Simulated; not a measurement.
# Br4Zn8Pb4, r2SCAN: a self-consistent calculation at fixed positions

Program: an electronic-structure code (development build), plane waves with its own PAW datasets. The cell is a known structure type with other elements put in, at an estimated volume. It was generated, and needn't be a real material.

## Input

Lengths are in Å, energies in eV and positions fractional. Keys for the starting density, mixing and convergence are left out.

```yaml
crystal:
  lattice:
    - [6.868935, 0.0, 0.0]
    - [0.0, 8.445411, 0.0]
    - [0.0, 0.0, 6.727626]
  atoms:
    - { symbol: Br, position: [0.41911, 0.37961, 0.37573] }
    - { symbol: Br, position: [0.58089, 0.62039, 0.87573] }
    - { symbol: Br, position: [0.08089, 0.87961, 0.87573] }
    - { symbol: Br, position: [0.91911, 0.12039, 0.37573] }
    - { symbol: Zn, position: [0.63142, 0.68223, 0.344] }
    - { symbol: Zn, position: [0.36858, 0.31777, 0.844] }
    - { symbol: Zn, position: [0.86858, 0.18223, 0.844] }
    - { symbol: Zn, position: [0.13142, 0.81777, 0.344] }
    - { symbol: Zn, position: [0.482, 0.96882, 0.6555] }
    - { symbol: Zn, position: [0.518, 0.03118, 0.1555] }
    - { symbol: Zn, position: [0.018, 0.46882, 0.1555] }
    - { symbol: Zn, position: [0.982, 0.53118, 0.6555] }
    - { symbol: Pb, position: [0.432, 0.8735, 0.3745] }
    - { symbol: Pb, position: [0.568, 0.1265, 0.8745] }
    - { symbol: Pb, position: [0.068, 0.3735, 0.8745] }
    - { symbol: Pb, position: [0.932, 0.6265, 0.3745] }
kpoints:
  mp_grid: { grid: [3, 2, 3], shift: [0.0, 0.5, 0.5] }
magnetization:
  spin_polarized: false
scf:
  occupations: { method: fermi_dirac, width: 0.1215 }
  lower_state_search: "off"
hamiltonian:
  pseudopotentials: { kind: paw }
  xc: r2scan
basis:
  ecutwfc: 500
```

## Result

- Free energy: -85432.2958 eV per cell, -5339.5185 eV per atom (its zero depends on the PAW datasets)
- Energy extrapolated to zero smearing: -85432.0089 eV per cell
- Valence electrons: 180
- k-points at the start of the run: 4
- Spin: not polarised

Electrons near each atom are the smooth valence density's integral over a sphere (radii in Å: Br 1.40, Zn 1.40, Pb 1.40). The spheres may overlap, only waves up to 11 Å⁻¹ are summed, and the values aren't ionic charges.

| Atom | Electrons |
|---|---|
| Br 1 | 6.01 |
| Br 2 | 6.01 |
| Br 3 | 6.01 |
| Br 4 | 6.01 |
| Zn 5 | 12.00 |
| Zn 6 | 12.00 |
| Zn 7 | 12.00 |
| Zn 8 | 12.00 |
| Zn 9 | 12.20 |
| Zn 10 | 12.20 |
| Zn 11 | 12.20 |
| Zn 12 | 12.20 |
| Pb 13 | 13.34 |
| Pb 14 | 13.34 |
| Pb 15 | 13.34 |
| Pb 16 | 13.34 |

Long-wave Fourier components of the smooth valence density, as its integral over the cell times exp(-iG·r), in electrons:

| h k l | d, Å | Re | Im |
|---|---|---|---|
| 1 1 0 | 5.329 | -44.0 | 0.00 |
| 1 -1 0 | 5.329 | -44.0 | 0.00 |
| 0 1 1 | 5.262 | 37.0 | -37.7 |
| 0 1 -1 | 5.262 | -37.0 | -37.7 |
| 0 2 0 | 4.223 | 10.6 | 0.00 |
| 1 1 1 | 4.177 | -9.89 | 12.5 |
| 1 1 -1 | 4.177 | 9.89 | 12.5 |
| 1 -1 1 | 4.177 | -9.89 | 12.5 |
| 1 -1 -1 | 4.177 | 9.89 | 12.5 |
| 1 2 0 | 3.597 | 43.9 | 0.00 |
| 1 -2 0 | 3.597 | -43.9 | 0.00 |
| 2 0 0 | 3.434 | 62.1 | 0.00 |
| 0 0 2 | 3.364 | -26.7 | 47.6 |
| 2 1 0 | 3.182 | 20.0 | 0.00 |

This state isn't known to be the ground state.
